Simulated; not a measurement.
# Mg2Ga2Li3Ta, a composed functional: a self-consistent calculation at fixed positions

Program: an electronic-structure code (development build), plane waves with its own PAW datasets. The cell is a crystal's, with a point defect. It was generated, and needn't be a real material.

## Input

Lengths are in Å, energies in eV and positions fractional. Keys for the starting density, mixing and convergence are left out.

```yaml
crystal:
  lattice:
    - [-3.129778, 0.04262, 3.093962]
    - [3.109874, 0.025919, 3.074059]
    - [-0.016701, 6.196729, 0.068538]
  atoms:
    - { symbol: Mg, position: [0.995821, 0.976855, 0.003014] }
    - { symbol: Mg, position: [0.475544, 0.496178, 0.495694] }
    - { symbol: Ga, position: [0.014291, 0.013638, 0.475346] }
    - { symbol: Ga, position: [0.462621, 0.494003, 0.007403] }
    - { symbol: Li, position: [0.017999, 0.567118, 0.224365] }
    - { symbol: Li, position: [0.480124, 0.961484, 0.766784] }
    - { symbol: Ta, position: [0.994296, 0.497229, 0.742231] }
    - { symbol: Li, position: [0.510366, 0.006238, 0.241007] }
kpoints:
  mp_grid: { grid: [4, 4, 3], shift: [0.5, 0.0, 0.0] }
magnetization:
  spin_polarized: false
scf:
  occupations: { method: gaussian, width: 0.0712 }
  lower_state_search: "off"
hamiltonian:
  pseudopotentials: { kind: paw }
  xc: { exchange: pbe, correlation: pbe }
basis:
  ecutwfc: 420
```

## Result

- Free energy: -21959.2264 eV per cell, -2744.9033 eV per atom (its zero depends on the PAW datasets)
- Energy extrapolated to zero smearing: -21959.2212 eV per cell
- Valence electrons: 68
- k-points at the start of the run: 24
- Spin: not polarised

Electrons near each atom are the smooth valence density's integral over a sphere (radii in Å: Mg 1.40, Ga 1.40, Li 1.40, Ta 1.40). The spheres may overlap, only waves up to 11 Å⁻¹ are summed, and the values aren't ionic charges.

| Atom | Electrons |
|---|---|
| Mg 1 | 9.26 |
| Mg 2 | 9.23 |
| Ga 3 | 12.18 |
| Ga 4 | 12.22 |
| Li 5 | 3.16 |
| Li 6 | 3.04 |
| Ta 7 | 11.21 |
| Li 8 | 2.99 |

Long-wave Fourier components of the smooth valence density, as its integral over the cell times exp(-iG·r), in electrons:

| h k l | d, Å | Re | Im |
|---|---|---|---|
| 0 0 1 | 6.196 | 0.44 | 5.58 |
| 1 0 0 | 4.400 | 7.40 | -4.64 |
| 0 1 0 | 4.372 | -6.98 | 0.94 |
| 1 0 1 | 3.621 | -5.07 | 4.67 |
| 0 1 1 | 3.593 | -3.85 | -5.07 |
| 1 0 -1 | 3.555 | -4.27 | -4.83 |
| 0 1 -1 | 3.552 | -4.37 | 8.92 |
| 1 -1 0 | 3.120 | 20.3 | 1.44 |
| 0 0 2 | 3.098 | 20.1 | 1.00 |
| 1 1 0 | 3.083 | 20.1 | 3.54 |
| 1 -1 1 | 2.792 | -0.89 | -6.34 |
| 1 1 1 | 2.785 | 1.65 | -2.40 |
| 1 -1 -1 | 2.780 | 0.20 | 6.25 |
| 1 1 -1 | 2.736 | -2.27 | 10.1 |

This state isn't known to be the ground state.
